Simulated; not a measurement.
# La2Fe2As2O2, a composed functional: a self-consistent calculation at fixed positions

Program: an electronic-structure code (development build), plane waves with its own PAW datasets. The cell is strained, with displaced atoms. It was generated, and needn't be a real material.

## Input

Lengths are in Å, energies in eV and positions fractional. Keys for the starting density, mixing and convergence are left out.

```yaml
crystal:
  lattice:
    - [4.077958, -0.050524, 0.089628]
    - [-0.050524, 3.947708, -0.111595]
    - [0.194142, -0.241725, 9.050597]
  atoms:
    - { symbol: La, position: [0.254319, 0.249616, 0.142151] }
    - { symbol: La, position: [0.743242, 0.731885, 0.855114] }
    - { symbol: Fe, position: [0.765589, 0.253136, 0.499841] }
    - { symbol: Fe, position: [0.25466, 0.75155, 0.497512] }
    - { symbol: As, position: [0.252119, 0.243376, 0.647054] }
    - { symbol: As, position: [0.756312, 0.737655, 0.352615] }
    - { symbol: O, position: [0.759806, 0.226286, 0.998373] }
    - { symbol: O, position: [0.266066, 0.754224, 0.000137] }
kpoints:
  mp_grid: { grid: [3, 3, 1], shift: [0, 0, 0] }
magnetization:
  spin_polarized: false
scf:
  occupations: { method: fermi_dirac }
hamiltonian:
  pseudopotentials: { kind: paw }
  xc:
    exchange: pbe
    correlation: pbe
    exx: { coeff: 0.185, omega: 0.233 }
basis:
  ecutwfc: 420
```

## Result

The hybrid ran on the mesh above. Its free energy and density were then corrected to a 5×5×2 mesh, by adding the change that a PBE run showed between the two meshes.

- Free energy: -32320.8770 eV per cell, -4040.1096 eV per atom (its zero depends on the PAW datasets)
- Valence electrons: 96
- k-points at the start of the run: 5
- Spin: not polarised

Electrons near each atom are the smooth valence density's integral over a sphere (radii in Å: La 1.40, Fe 1.40, As 1.40, O 0.95). The spheres may overlap, only waves up to 11 Å⁻¹ are summed, and the values aren't ionic charges.

| Atom | Electrons |
|---|---|
| La 1 | 8.23 |
| La 2 | 8.24 |
| Fe 3 | 15.82 |
| Fe 4 | 15.84 |
| As 5 | 14.30 |
| As 6 | 14.31 |
| O 7 | 5.74 |
| O 8 | 5.74 |

Long-wave Fourier components of the smooth valence density, as its integral over the cell times exp(-iG·r), in electrons:

| h k l | d, Å | Re | Im |
|---|---|---|---|
| 0 0 1 | 9.034 | -24.2 | -0.11 |
| 0 0 2 | 4.517 | 28.4 | 0.49 |
| 1 0 0 | 4.074 | 0.61 | -0.05 |
| 0 1 0 | 3.942 | -0.31 | -0.01 |
| 1 0 1 | 3.774 | 7.88 | -0.53 |
| 0 1 -1 | 3.687 | -9.00 | -0.59 |
| 1 0 -1 | 3.656 | -10.9 | 0.56 |
| 0 1 1 | 3.544 | 10.8 | 0.58 |
| 1 0 2 | 3.091 | -27.1 | 0.26 |
| 0 1 -2 | 3.053 | 28.7 | 1.49 |
| 0 0 3 | 3.011 | -2.15 | -0.57 |
| 1 0 -2 | 2.964 | 27.1 | -0.65 |
| 0 1 2 | 2.894 | -25.3 | -1.63 |
| 1 -1 0 | 2.867 | -4.20 | 0.29 |

This state isn't known to be the ground state.
